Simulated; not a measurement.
# Ba2Ti2O6, PBE +U: a self-consistent calculation at fixed positions

Program: an electronic-structure code (development build), plane waves with its own PAW datasets. The cell matches entry 1542140 of the Crystallography Open Database, at 0.977 times its volume per atom.

## Input

Lengths are in Å, energies in eV and positions fractional. Keys for the starting density, mixing and convergence are left out.

```yaml
crystal:
  lattice:
    - [3.96440825, 3.96440825, 0.0]
    - [3.96440825, -3.96440825, 0.0]
    - [0.0, 0.0, 3.96440825]
  atoms:
    - { symbol: Ba, position: [0.0, 0.0, 0.0] }
    - { symbol: Ba, position: [0.5, 0.5, 0.0] }
    - { symbol: Ti, position: [0.0, 0.5, 0.5] }
    - { symbol: Ti, position: [0.5, 0.0, 0.5] }
    - { symbol: O, position: [0.25, 0.75, 0.5] }
    - { symbol: O, position: [0.75, 0.25, 0.5] }
    - { symbol: O, position: [0.25, 0.25, 0.5] }
    - { symbol: O, position: [0.75, 0.75, 0.5] }
    - { symbol: O, position: [0.0, 0.5, 0.0] }
    - { symbol: O, position: [0.5, 0.0, 0.0] }
kpoints:
  mp_grid: { grid: [3, 3, 5], shift: [0.5, 0.5, 0.0] }
magnetization:
  spin_polarized: true
scf:
  occupations: { method: fermi_dirac }
hamiltonian:
  pseudopotentials: { kind: paw }
  xc: pbe
  hubbard:
    projectors: all-electron-ortho-atomic
    sites: [{ species: Ti, l: d, u_eff: 5.14 }]
basis:
  ecutwfc: 420
```

## Result

- Free energy: -20310.1464 eV per cell, -2031.0146 eV per atom (its zero depends on the PAW datasets)
- Energy extrapolated to zero smearing: -20310.1464 eV per cell
- Valence electrons: 80
- k-points at the start of the run: 9
- Spin: collinear, with every site's spin moment under 0.01 μB

Electrons near each atom are the smooth valence density's integral over a sphere (radii in Å: Ba 1.40, Ti 1.40, O 0.95). The spheres may overlap, only waves up to 11 Å⁻¹ are summed, and the values aren't ionic charges.

| Atom | Electrons |
|---|---|
| Ba 1 | 7.48 |
| Ba 2 | 7.48 |
| Ti 3 | 11.71 |
| Ti 4 | 11.71 |
| O 5 | 5.75 |
| O 6 | 5.75 |
| O 7 | 5.75 |
| O 8 | 5.75 |
| O 9 | 5.76 |
| O 10 | 5.76 |

Long-wave Fourier components of the smooth valence density, as its integral over the cell times exp(-iG·r), in electrons:

| h k l | d, Å | Re | Im |
|---|---|---|---|
| 0 0 1 | 3.964 | -16.9 | 0.00 |
| 1 1 0 | 3.964 | -16.9 | 0.00 |
| 1 -1 0 | 3.964 | -16.9 | 0.00 |
| 0 2 0 | 2.803 | 10.7 | 0.00 |
| 1 1 1 | 2.803 | 10.7 | 0.00 |
| 1 1 -1 | 2.803 | 10.7 | 0.00 |
| 1 -1 1 | 2.803 | 10.7 | 0.00 |
| 1 -1 -1 | 2.803 | 10.7 | 0.00 |
| 2 0 0 | 2.803 | 10.7 | 0.00 |
| 0 2 1 | 2.289 | 14.1 | 0.00 |
| 0 2 -1 | 2.289 | 14.1 | 0.00 |
| 2 0 1 | 2.289 | 14.1 | 0.00 |
| 2 0 -1 | 2.289 | 14.1 | 0.00 |
| 0 0 2 | 1.982 | 29.2 | 0.00 |

This state isn't known to be the ground state.
